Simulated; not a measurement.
# Fe2Cr4O8, r2SCAN: a self-consistent calculation at fixed positions

Program: an electronic-structure code (development build), plane waves with its own PAW datasets. The cell is a known structure type with other elements put in, at an estimated volume. It was generated, and needn't be a real material.

## Input

Lengths are in Å, energies in eV and positions fractional. Keys for the starting density, mixing and convergence are left out.

```yaml
crystal:
  lattice:
    - [0.0, 4.04927411, 4.04927411]
    - [4.04927411, 0.0, 4.04927411]
    - [4.04927411, 4.04927411, 0.0]
  atoms:
    - { symbol: Fe, position: [0.125, 0.125, 0.125] }
    - { symbol: Fe, position: [0.875, 0.875, 0.875] }
    - { symbol: Cr, position: [0.5, 0.5, 0.5] }
    - { symbol: Cr, position: [0.0, 0.5, 0.5] }
    - { symbol: Cr, position: [0.5, 0.5, 0.0] }
    - { symbol: Cr, position: [0.5, 0.0, 0.5] }
    - { symbol: O, position: [0.2666, 0.2666, 0.2666] }
    - { symbol: O, position: [0.2998, 0.7334, 0.7334] }
    - { symbol: O, position: [0.2666, 0.2666, 0.7002] }
    - { symbol: O, position: [0.7334, 0.2998, 0.7334] }
    - { symbol: O, position: [0.7002, 0.2666, 0.2666] }
    - { symbol: O, position: [0.7334, 0.7334, 0.7334] }
    - { symbol: O, position: [0.2666, 0.7002, 0.2666] }
    - { symbol: O, position: [0.7334, 0.7334, 0.2998] }
kpoints:
  mp_grid: { grid: [4, 4, 4], shift: [0.0, 0.0, 0.0] }
magnetization:
  spin_polarized: false
scf:
  occupations: { method: fermi_dirac }
  lower_state_search: "off"
hamiltonian:
  pseudopotentials: { kind: paw }
  xc: r2scan
basis:
  ecutwfc: 500
```

## Result

- Free energy: -27047.2613 eV per cell, -1931.9472 eV per atom (its zero depends on the PAW datasets)
- Energy extrapolated to zero smearing: -27046.9275 eV per cell
- Valence electrons: 136
- k-points at the start of the run: 8
- Spin: not polarised

Electrons near each atom are the smooth valence density's integral over a sphere (radii in Å: Fe 1.40, Cr 1.40, O 0.95). The spheres may overlap, only waves up to 11 Å⁻¹ are summed, and the values aren't ionic charges.

| Atom | Electrons |
|---|---|
| Fe 1 | 15.85 |
| Fe 2 | 15.85 |
| Cr 3 | 15.00 |
| Cr 4 | 15.00 |
| Cr 5 | 15.00 |
| Cr 6 | 15.00 |
| O 7 | 5.86 |
| O 8 | 5.86 |
| O 9 | 5.86 |
| O 10 | 5.86 |
| O 11 | 5.86 |
| O 12 | 5.86 |
| O 13 | 5.86 |
| O 14 | 5.86 |

Long-wave Fourier components of the smooth valence density, as its integral over the cell times exp(-iG·r), in electrons:

| h k l | d, Å | Re | Im |
|---|---|---|---|
| 0 0 1 | 4.676 | -10.4 | 0.00 |
| 0 1 0 | 4.676 | -10.4 | 0.00 |
| 1 0 0 | 4.676 | -10.4 | 0.00 |
| 1 1 1 | 4.676 | 10.4 | 0.00 |
| 0 1 -1 | 2.863 | 23.7 | 0.00 |
| 1 0 -1 | 2.863 | 23.7 | 0.00 |
| 1 1 2 | 2.863 | -23.7 | 0.00 |
| 1 -1 0 | 2.863 | 23.7 | 0.00 |
| 1 2 1 | 2.863 | -23.7 | 0.00 |
| 2 1 1 | 2.863 | -23.7 | 0.00 |
| 0 1 2 | 2.442 | -28.6 | 0.00 |
| 0 2 1 | 2.442 | -28.6 | 0.00 |
| 1 0 2 | 2.442 | -28.6 | 0.00 |
| 1 1 -1 | 2.442 | 28.6 | 0.00 |

This state isn't known to be the ground state.
